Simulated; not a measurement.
# Tl2Au6Rb4, r2SCAN: a self-consistent calculation at fixed positions

Program: an electronic-structure code (development build), plane waves with its own PAW datasets. The cell is disordered. It was generated, and needn't be a real material.

## Input

Lengths are in Å, energies in eV and positions fractional. Keys for the starting density, mixing and convergence are left out.

```yaml
crystal:
  lattice:
    - [7.023903, -1.471498, 0.240115]
    - [-0.873009, 7.327871, -1.375406]
    - [0.543857, -0.723895, 7.373114]
  atoms:
    - { symbol: Tl, position: [0.239925, 0.178393, 0.880616] }
    - { symbol: Tl, position: [0.660995, 0.353759, 0.344965] }
    - { symbol: Au, position: [0.605076, 0.444178, 0.020531] }
    - { symbol: Au, position: [0.050847, 0.672838, 0.297342] }
    - { symbol: Au, position: [0.345067, 0.10531, 0.502391] }
    - { symbol: Au, position: [0.869031, 0.176819, 0.045315] }
    - { symbol: Au, position: [0.142559, 0.150056, 0.246032] }
    - { symbol: Au, position: [0.088849, 0.487916, 0.924269] }
    - { symbol: Rb, position: [0.750567, 0.011557, 0.494132] }
    - { symbol: Rb, position: [0.427761, 0.896278, 0.024792] }
    - { symbol: Rb, position: [0.326235, 0.567128, 0.540355] }
    - { symbol: Rb, position: [0.858169, 0.681014, 0.726146] }
kpoints:
  mp_grid: { grid: [3, 3, 3], shift: [0.0, 0.0, 0.0] }
magnetization:
  spin_polarized: false
scf:
  occupations: { method: fermi_dirac }
  lower_state_search: "off"
hamiltonian:
  pseudopotentials: { kind: paw }
  xc: r2scan
basis:
  ecutwfc: 500
```

## Result

- Free energy: -115010.0488 eV per cell, -9584.1707 eV per atom (its zero depends on the PAW datasets)
- Energy extrapolated to zero smearing: -115009.9924 eV per cell
- Valence electrons: 176
- k-points at the start of the run: 14
- Spin: not polarised

Electrons near each atom are the smooth valence density's integral over a sphere (radii in Å: Tl 1.40, Au 1.40, Rb 1.40). The spheres may overlap, only waves up to 11 Å⁻¹ are summed, and the values aren't ionic charges.

| Atom | Electrons |
|---|---|
| Tl 1 | 11.39 |
| Tl 2 | 11.38 |
| Au 3 | 17.79 |
| Au 4 | 17.79 |
| Au 5 | 17.87 |
| Au 6 | 17.93 |
| Au 7 | 17.90 |
| Au 8 | 17.91 |
| Rb 9 | 7.48 |
| Rb 10 | 7.52 |
| Rb 11 | 7.51 |
| Rb 12 | 7.50 |

Long-wave Fourier components of the smooth valence density, as its integral over the cell times exp(-iG·r), in electrons:

| h k l | d, Å | Re | Im |
|---|---|---|---|
| 0 0 1 | 7.114 | 20.8 | -26.8 |
| 0 1 0 | 6.865 | -8.61 | -37.5 |
| 1 0 0 | 6.798 | 19.6 | -17.5 |
| 1 -1 0 | 5.769 | -2.50 | -21.3 |
| 0 1 -1 | 5.747 | -11.3 | -9.84 |
| 1 -1 1 | 5.159 | -15.7 | 23.6 |
| 1 0 1 | 5.008 | 16.2 | 0.42 |
| 1 0 -1 | 4.827 | 12.7 | 21.6 |
| 0 1 1 | 4.399 | -28.8 | -21.4 |
| 1 1 0 | 4.238 | -7.23 | -5.50 |
| 1 -1 -1 | 4.016 | 7.99 | 16.9 |
| 1 1 -1 | 3.885 | 18.2 | 2.92 |
| 1 -2 1 | 3.587 | 12.6 | 17.9 |
| 0 1 -2 | 3.561 | -0.36 | -6.08 |

This state isn't known to be the ground state.
